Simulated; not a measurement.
# Bi2Ba2Ag2, a composed functional: a self-consistent calculation at fixed positions

Program: an electronic-structure code (development build), plane waves with its own PAW datasets. The cell matches entry 1509219 of the Crystallography Open Database, at 1.039 times its volume per atom.

## Input

Lengths are in Å, energies in eV and positions fractional. Keys for the starting density, mixing and convergence are left out.

```yaml
crystal:
  lattice:
    - [2.508521, 4.344881, 0.0]
    - [-2.508521, 4.344881, 0.0]
    - [0.0, 0.0, 9.264256]
  atoms:
    - { symbol: Bi, position: [0.3333, 0.3334, 0.75] }
    - { symbol: Bi, position: [0.6666, 0.6667, 0.25] }
    - { symbol: Ba, position: [0.3333, 0.3334, 0.25] }
    - { symbol: Ba, position: [0.6666, 0.6667, 0.75] }
    - { symbol: Ag, position: [0.0, 0.0, 0.0] }
    - { symbol: Ag, position: [0.0, 0.0, 0.5] }
kpoints:
  mp_grid: { grid: [4, 4, 2], shift: [0.0, 0.0, 0.0] }
magnetization:
  spin_polarized: false
scf:
  occupations: { method: gaussian, width: 0.142 }
  lower_state_search: "off"
hamiltonian:
  pseudopotentials: { kind: paw }
  xc:
    exchange: { pbe: { weight: 1.0, kappa: 0.796, mu: 0.1016 } }
    correlation: pbesol
basis:
  ecutwfc: 420
```

## Result

- Free energy: -51086.6546 eV per cell, -8514.4424 eV per atom (its zero depends on the PAW datasets)
- Energy extrapolated to zero smearing: -51086.6360 eV per cell
- Valence electrons: 88
- k-points at the start of the run: 14
- Spin: not polarised

Electrons near each atom are the smooth valence density's integral over a sphere (radii in Å: Bi 1.40, Ba 1.40, Ag 1.40). The spheres may overlap, only waves up to 11 Å⁻¹ are summed, and the values aren't ionic charges.

| Atom | Electrons |
|---|---|
| Bi 1 | 13.03 |
| Bi 2 | 13.03 |
| Ba 3 | 7.55 |
| Ba 4 | 7.55 |
| Ag 5 | 17.85 |
| Ag 6 | 17.85 |

Long-wave Fourier components of the smooth valence density, as its integral over the cell times exp(-iG·r), in electrons:

| h k l | d, Å | Re | Im |
|---|---|---|---|
| 0 0 2 | 4.632 | -3.06 | 0.00 |
| 1 0 0 | 4.345 | 14.5 | -0.01 |
| 0 1 0 | 4.345 | 14.5 | 0.01 |
| 1 1 0 | 4.345 | 14.5 | 0.00 |
| 1 0 1 | 3.934 | 8.69 | 0.00 |
| 1 0 -1 | 3.934 | -8.69 | 0.00 |
| 0 1 1 | 3.934 | 8.69 | 0.00 |
| 0 1 -1 | 3.934 | -8.69 | 0.00 |
| 1 1 1 | 3.934 | -8.69 | 0.00 |
| 1 1 -1 | 3.934 | 8.69 | 0.00 |
| 1 0 2 | 3.169 | 38.3 | 0.00 |
| 1 0 -2 | 3.169 | 38.3 | 0.00 |
| 0 1 2 | 3.169 | 38.3 | 0.00 |
| 0 1 -2 | 3.169 | 38.3 | 0.00 |

This state isn't known to be the ground state.
